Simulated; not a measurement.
# FePd3, r2SCAN +U: a self-consistent calculation at fixed positions

Program: an electronic-structure code (development build), plane waves with its own PAW datasets. The cell is a known structure type with other elements put in, at an estimated volume. It was generated, and needn't be a real material.

## Input

Lengths are in Å, energies in eV and positions fractional. Keys for the starting density, mixing and convergence are left out.

```yaml
crystal:
  lattice:
    - [3.736112, 0.0, 0.0]
    - [0.0, 3.736112, 0.0]
    - [0.0, 0.0, 3.736112]
  atoms:
    - { symbol: Fe, position: [0.0, 0.0, 0.0] }
    - { symbol: Pd, position: [0.0, 0.5, 0.5] }
    - { symbol: Pd, position: [0.5, 0.0, 0.5] }
    - { symbol: Pd, position: [0.5, 0.5, 0.0] }
kpoints:
  mp_grid: { grid: [5, 5, 5], shift: [0.5, 0.5, 0.5] }
magnetization:
  spin_polarized: false
scf:
  occupations: { method: fermi_dirac }
  lower_state_search: "off"
hamiltonian:
  pseudopotentials: { kind: paw }
  xc: r2scan
  hubbard: { projectors: atomic, sites: [{ species: Fe, l: d, u_eff: 5.19 }] }
basis:
  ecutwfc: 500
```

## Result

- Free energy: -25436.9692 eV per cell, -6359.2423 eV per atom (its zero depends on the PAW datasets)
- Energy extrapolated to zero smearing: -25436.8873 eV per cell
- Valence electrons: 70
- k-points at the start of the run: 10
- Spin: not polarised

Electrons near each atom are the smooth valence density's integral over a sphere (radii in Å: Fe 1.40, Pd 1.40). The spheres may overlap, only waves up to 11 Å⁻¹ are summed, and the values aren't ionic charges.

| Atom | Electrons |
|---|---|
| Fe 1 | 15.82 |
| Pd 2 | 17.65 |
| Pd 3 | 17.65 |
| Pd 4 | 17.65 |

Eigenvalues of the Hubbard occupation matrices (for one spin):

- Fe 1 3d: 0.55 0.55 0.55 0.97 0.97

Long-wave Fourier components of the smooth valence density, as its integral over the cell times exp(-iG·r), in electrons:

| h k l | d, Å | Re | Im |
|---|---|---|---|
| 0 0 1 | 3.736 | -0.72 | 0.00 |
| 0 1 0 | 3.736 | -0.72 | 0.00 |
| 1 0 0 | 3.736 | -0.72 | 0.00 |
| 0 1 1 | 2.642 | 0.15 | 0.00 |
| 0 1 -1 | 2.642 | 0.15 | 0.00 |
| 1 0 1 | 2.642 | 0.15 | 0.00 |
| 1 0 -1 | 2.642 | 0.15 | 0.00 |
| 1 1 0 | 2.642 | 0.15 | 0.00 |
| 1 -1 0 | 2.642 | 0.15 | 0.00 |
| 1 1 1 | 2.157 | 33.7 | 0.00 |
| 1 1 -1 | 2.157 | 33.7 | 0.00 |
| 1 -1 1 | 2.157 | 33.7 | 0.00 |
| 1 -1 -1 | 2.157 | 33.7 | 0.00 |
| 0 0 2 | 1.868 | 27.8 | 0.00 |

A later search on this cell and these settings reached a state 241 meV per atom lower, so the state above isn't the ground state.
